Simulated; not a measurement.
# Cd4P6Cl2, PBE: a self-consistent calculation at fixed positions

Program: an electronic-structure code (development build), plane waves with its own PAW datasets. The cell is strained, with displaced atoms. It was generated, and needn't be a real material.

## Input

Lengths are in Å, energies in eV and positions fractional. Keys for the starting density, mixing and convergence are left out.

```yaml
crystal:
  lattice:
    - [4.060606, 4.418472, 0.08183]
    - [3.999188, -4.363993, 0.026934]
    - [1.330334, -0.035665, -7.101141]
  atoms:
    - { symbol: Cd, position: [0.146119, 0.890615, 0.99634] }
    - { symbol: Cd, position: [0.853921, 0.186306, 0.508024] }
    - { symbol: Cd, position: [0.589798, 0.338325, 0.898181] }
    - { symbol: Cd, position: [0.346875, 0.600425, 0.434938] }
    - { symbol: P, position: [0.189803, 0.089829, 0.659247] }
    - { symbol: P, position: [0.068616, 0.166683, 0.178986] }
    - { symbol: P, position: [0.04765, 0.446646, 0.942686] }
    - { symbol: P, position: [0.460144, 0.999789, 0.475341] }
    - { symbol: P, position: [0.415176, 0.315315, 0.24206] }
    - { symbol: P, position: [0.33327, 0.417224, 0.736659] }
    - { symbol: Cl, position: [0.633563, 0.874899, 0.011597] }
    - { symbol: Cl, position: [0.940534, 0.604214, 0.495368] }
kpoints:
  mp_grid: { grid: [3, 3, 3], shift: [0.0, 0.5, 0.5] }
magnetization:
  spin_polarized: false
scf:
  occupations: { method: fermi_dirac }
  lower_state_search: "off"
hamiltonian:
  pseudopotentials: { kind: paw }
  xc: pbe
basis:
  ecutwfc: 420
```

## Result

- Free energy: -39711.9690 eV per cell, -3309.3308 eV per atom (its zero depends on the PAW datasets)
- Energy extrapolated to zero smearing: -39711.9687 eV per cell
- Valence electrons: 124
- k-points at the start of the run: 14
- Spin: not polarised

Electrons near each atom are the smooth valence density's integral over a sphere (radii in Å: Cd 1.40, P 1.39, Cl 1.28). The spheres may overlap, only waves up to 11 Å⁻¹ are summed, and the values aren't ionic charges.

| Atom | Electrons |
|---|---|
| Cd 1 | 18.88 |
| Cd 2 | 18.85 |
| Cd 3 | 19.04 |
| Cd 4 | 19.13 |
| P 5 | 4.90 |
| P 6 | 4.80 |
| P 7 | 4.64 |
| P 8 | 4.71 |
| P 9 | 4.65 |
| P 10 | 5.41 |
| Cl 11 | 6.16 |
| Cl 12 | 6.28 |

Long-wave Fourier components of the smooth valence density, as its integral over the cell times exp(-iG·r), in electrons:

| h k l | d, Å | Re | Im |
|---|---|---|---|
| 0 0 1 | 7.118 | -2.86 | 4.93 |
| 1 0 0 | 5.937 | -2.41 | -11.0 |
| 0 1 0 | 5.844 | -2.99 | -13.8 |
| 1 0 1 | 4.853 | -12.4 | -6.26 |
| 0 1 1 | 4.847 | 24.3 | 3.06 |
| 1 -1 0 | 4.391 | -6.67 | -0.56 |
| 1 0 -1 | 4.313 | 3.57 | -1.00 |
| 0 1 -1 | 4.246 | 1.79 | 6.15 |
| 1 1 0 | 3.971 | 43.7 | 5.28 |
| 1 -1 -1 | 3.758 | -4.26 | -42.4 |
| 1 1 1 | 3.751 | -3.87 | 3.97 |
| 1 -1 1 | 3.716 | 24.2 | -43.5 |
| 0 0 2 | 3.559 | 49.3 | 21.5 |
| 1 1 -1 | 3.240 | -0.04 | -2.31 |

This state isn't known to be the ground state.
